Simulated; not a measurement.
# Cu2La2Se2P2, PBE with spin-orbit coupling: a self-consistent calculation at fixed positions

Program: an electronic-structure code (development build), plane waves with its own PAW datasets. The cell is a known structure type with other elements put in, then strained and with its atoms displaced. It was generated, and needn't be a real material.

## Input

Lengths are in Å, energies in eV and positions fractional. Keys for the starting density, mixing and convergence are left out.

```yaml
crystal:
  lattice:
    - [4.200208, -0.006048, -0.020043]
    - [-0.006048, 4.223226, -0.025274]
    - [-0.043354, -0.05467, 9.025223]
  atoms:
    - { symbol: Cu, position: [0.253459, 0.784183, 0.508475], spin: 1, spin_axis: [-0.0048, -0.00606, 0.99997] }
    - { symbol: Cu, position: [0.743631, 0.235822, 0.496329], spin: 1, spin_axis: [-0.0048, -0.00606, 0.99997] }
    - { symbol: La, position: [0.250835, 0.230482, 0.143554] }
    - { symbol: La, position: [0.735743, 0.740442, 0.857831] }
    - { symbol: Se, position: [0.241313, 0.280107, 0.675267] }
    - { symbol: Se, position: [0.737993, 0.746815, 0.335856] }
    - { symbol: P, position: [0.256611, 0.735018, 0.99441] }
    - { symbol: P, position: [0.763064, 0.243456, 0.005158] }
kpoints:
  mp_grid: { grid: [4, 4, 2], shift: [0.0, 0.5, 0.0] }
magnetization:
  noncollinear: true
  spin_orbit: true
scf:
  occupations: { method: gaussian, width: 0.0908 }
hamiltonian:
  pseudopotentials: { kind: paw_fr }
  xc: pbe
total_charge: -2
basis:
  ecutwfc: 420
```

## Result

- Free energy: -38188.4545 eV per cell, -4773.5568 eV per atom (its zero depends on the PAW datasets)
- Energy extrapolated to zero smearing: -38188.4512 eV per cell
- Valence electrons: 104
- k-points at the start of the run: 32
- Spin: spinor wavefunctions, with every site's spin moment under 0.01 μB

Electrons near each atom are the smooth valence density's integral over a sphere (radii in Å: Cu 1.40, La 1.40, Se 1.40, P 1.39). The spheres may overlap, only waves up to 11 Å⁻¹ are summed, and the values aren't ionic charges.

| Atom | Electrons |
|---|---|
| Cu 1 | 18.53 |
| Cu 2 | 18.53 |
| La 3 | 8.92 |
| La 4 | 8.96 |
| Se 5 | 15.20 |
| Se 6 | 15.22 |
| P 7 | 5.47 |
| P 8 | 5.47 |

Long-wave Fourier components of the smooth valence density, as its integral over the cell times exp(-iG·r), in electrons:

| h k l | d, Å | Re | Im |
|---|---|---|---|
| 0 0 1 | 9.024 | -30.1 | 1.03 |
| 0 0 2 | 4.512 | 23.1 | 0.02 |
| 0 1 0 | 4.223 | 2.52 | -0.05 |
| 1 0 0 | 4.200 | -1.78 | -0.06 |
| 0 1 -1 | 3.843 | -14.8 | 2.11 |
| 1 0 -1 | 3.822 | -13.3 | -1.75 |
| 0 1 1 | 3.807 | 7.69 | -3.05 |
| 1 0 1 | 3.794 | 15.1 | 0.28 |
| 0 1 -2 | 3.102 | 30.8 | 0.48 |
| 1 0 -2 | 3.089 | 28.4 | 3.06 |
| 0 1 2 | 3.065 | -19.2 | 1.34 |
| 1 0 2 | 3.060 | -29.6 | -0.16 |
| 0 0 3 | 3.008 | -11.0 | -0.87 |
| 1 -1 0 | 2.982 | -3.15 | 1.25 |

This state isn't known to be the ground state.
